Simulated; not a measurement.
# MnCo, LDA: a self-consistent calculation at fixed positions

Program: an electronic-structure code (development build), plane waves with its own PAW datasets. The cell is a known structure type with other elements put in, at an estimated volume. It was generated, and needn't be a real material.

## Input

Lengths are in Å, energies in eV and positions fractional. Keys for the starting density, mixing and convergence are left out.

```yaml
crystal:
  lattice:
    - [3.63147845, 1.81573923, 1.81573923]
    - [1.81573923, 3.63147845, 1.81573923]
    - [1.81573923, 1.81573923, 3.63147845]
  atoms:
    - { symbol: Mn, position: [0.0, 0.0, 0.0], spin: 4.01, spin_axis: [0.91415, -0.14587, 0.37822] }
    - { symbol: Co, position: [0.5, 0.5, 0.5], spin: 2.67, spin_axis: [-0.17885, 0.79147, -0.58446] }
kpoints:
  mp_grid: { grid: [8, 8, 8], shift: [0.5, 0.5, 0.5] }
magnetization:
  noncollinear: true
  spin_orbit: false
scf:
  occupations: { method: fermi_dirac }
hamiltonian:
  pseudopotentials: { kind: paw }
  xc: lda
basis:
  ecutwfc: 420
```

## Result

The moments were held by a constraint that the input above leaves out: spin_locking {"lock_directions": true}.

- Free energy: -8903.4509 eV per cell, -4451.7254 eV per atom (its zero depends on the PAW datasets)
- Energy extrapolated to zero smearing: -8903.3833 eV per cell
- Valence electrons: 32
- k-points at the start of the run: 60
- Spin: spinor wavefunctions
- Total spin moment of the cell: about (0.8, -0.1, 0.3) μB

Electrons near each atom are the smooth valence density's integral over a sphere (radii in Å: Mn 1.40, Co 1.39). The spheres may overlap, only waves up to 11 Å⁻¹ are summed, and the values aren't ionic charges. The spin moments are the program's own, under a smooth weight round each atom that overlaps its neighbours', so an atom can show some of a neighbour's spin and they needn't add up to the total.

| Atom | Electrons | Spin moment (x, y, z), μB |
|---|---|---|
| Mn 1 | 14.83 | 0.72, -0.11, 0.30 |
| Co 2 | 16.87 | 0.01, 0.00, 0.01 |

Long-wave Fourier components of the smooth valence density, as its integral over the cell times exp(-iG·r), in electrons:

| h k l | d, Å | Re | Im |
|---|---|---|---|
| 1 1 1 | 4.193 | -2.15 | 0.00 |
| 0 1 0 | 2.190 | -2.15 | 0.00 |
| 0 0 1 | 2.190 | -2.15 | 0.00 |
| 1 0 0 | 2.190 | -2.15 | 0.00 |
| 2 2 2 | 2.097 | 17.7 | 0.00 |
| 0 1 1 | 2.097 | 17.7 | 0.00 |
| 1 0 1 | 2.097 | 17.7 | 0.00 |
| 1 1 0 | 2.097 | 17.7 | 0.00 |
| 1 2 1 | 1.816 | 15.4 | 0.00 |
| 1 1 2 | 1.816 | 15.4 | 0.00 |
| 2 1 1 | 1.816 | 15.4 | 0.00 |
| 1 2 2 | 1.666 | -1.96 | 0.00 |
| 2 2 1 | 1.666 | -1.96 | 0.00 |
| 2 1 2 | 1.666 | -1.96 | 0.00 |
